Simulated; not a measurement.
# In4Sr2Si4, ωPBEh: a self-consistent calculation at fixed positions

Program: an electronic-structure code (development build), plane waves with its own PAW datasets. The cell is a known structure type with other elements put in, then strained and with its atoms displaced. It was generated, and needn't be a real material.

## Input

Lengths are in Å, energies in eV and positions fractional. Keys for the starting density, mixing and convergence are left out.

```yaml
crystal:
  lattice:
    - [2.091492, 3.619671, -0.004244]
    - [-2.078415, 3.612121, -0.006168]
    - [0.008251, -0.025783, 17.923831]
  atoms:
    - { symbol: In, position: [0.318832, 0.353329, 0.168621] }
    - { symbol: In, position: [0.67201, 0.671922, 0.67035] }
    - { symbol: In, position: [0.327437, 0.364174, 0.328078] }
    - { symbol: In, position: [0.684152, 0.639463, 0.830601] }
    - { symbol: Sr, position: [0.975918, 0.014893, 0.000498] }
    - { symbol: Sr, position: [0.02817, 0.975547, 0.496806] }
    - { symbol: Si, position: [0.323815, 0.348713, 0.610536] }
    - { symbol: Si, position: [0.668541, 0.670717, 0.113211] }
    - { symbol: Si, position: [0.33098, 0.335382, 0.890247] }
    - { symbol: Si, position: [0.662635, 0.624127, 0.39441] }
kpoints:
  mp_grid: { grid: [3, 3, 1], shift: [0, 0, 0] }
magnetization:
  spin_polarized: false
scf:
  occupations: { method: fermi_dirac }
hamiltonian:
  pseudopotentials: { kind: paw }
  xc: wpbeh
basis:
  ecutwfc: 420
```

## Result

The hybrid ran on the mesh above. Its free energy and density were then corrected to a 5×5×1 mesh, by adding the change that a PBE run showed between the two meshes.

- Free energy: -32033.4368 eV per cell, -3203.3437 eV per atom (its zero depends on the PAW datasets)
- Valence electrons: 88
- k-points at the start of the run: 5
- Spin: not polarised

Electrons near each atom are the smooth valence density's integral over a sphere (radii in Å: In 1.40, Sr 1.40, Si 1.40). The spheres may overlap, only waves up to 11 Å⁻¹ are summed, and the values aren't ionic charges.

| Atom | Electrons |
|---|---|
| In 1 | 11.56 |
| In 2 | 11.52 |
| In 3 | 11.51 |
| In 4 | 11.53 |
| Sr 5 | 8.06 |
| Sr 6 | 8.09 |
| Si 7 | 3.24 |
| Si 8 | 3.29 |
| Si 9 | 3.27 |
| Si 10 | 3.28 |

Long-wave Fourier components of the smooth valence density, as its integral over the cell times exp(-iG·r), in electrons:

| h k l | d, Å | Re | Im |
|---|---|---|---|
| 0 0 1 | 17.924 | 0.20 | -0.23 |
| 0 0 2 | 8.962 | -5.44 | 0.04 |
| 0 0 3 | 5.975 | -0.40 | -0.41 |
| 0 0 4 | 4.481 | -12.0 | 0.69 |
| 1 0 0 | 3.618 | -7.64 | -0.16 |
| 1 1 0 | 3.616 | -7.74 | 0.84 |
| 0 1 0 | 3.607 | -13.5 | 1.05 |
| 0 0 5 | 3.585 | -0.81 | -0.89 |
| 1 0 -1 | 3.547 | 23.9 | 1.68 |
| 1 1 -1 | 3.546 | -23.5 | 1.93 |
| 1 0 1 | 3.546 | -23.0 | 1.81 |
| 1 1 1 | 3.542 | 22.4 | -1.38 |
| 0 1 -1 | 3.537 | 20.5 | -3.11 |
| 0 1 1 | 3.534 | -20.8 | -0.85 |

This state isn't known to be the ground state.
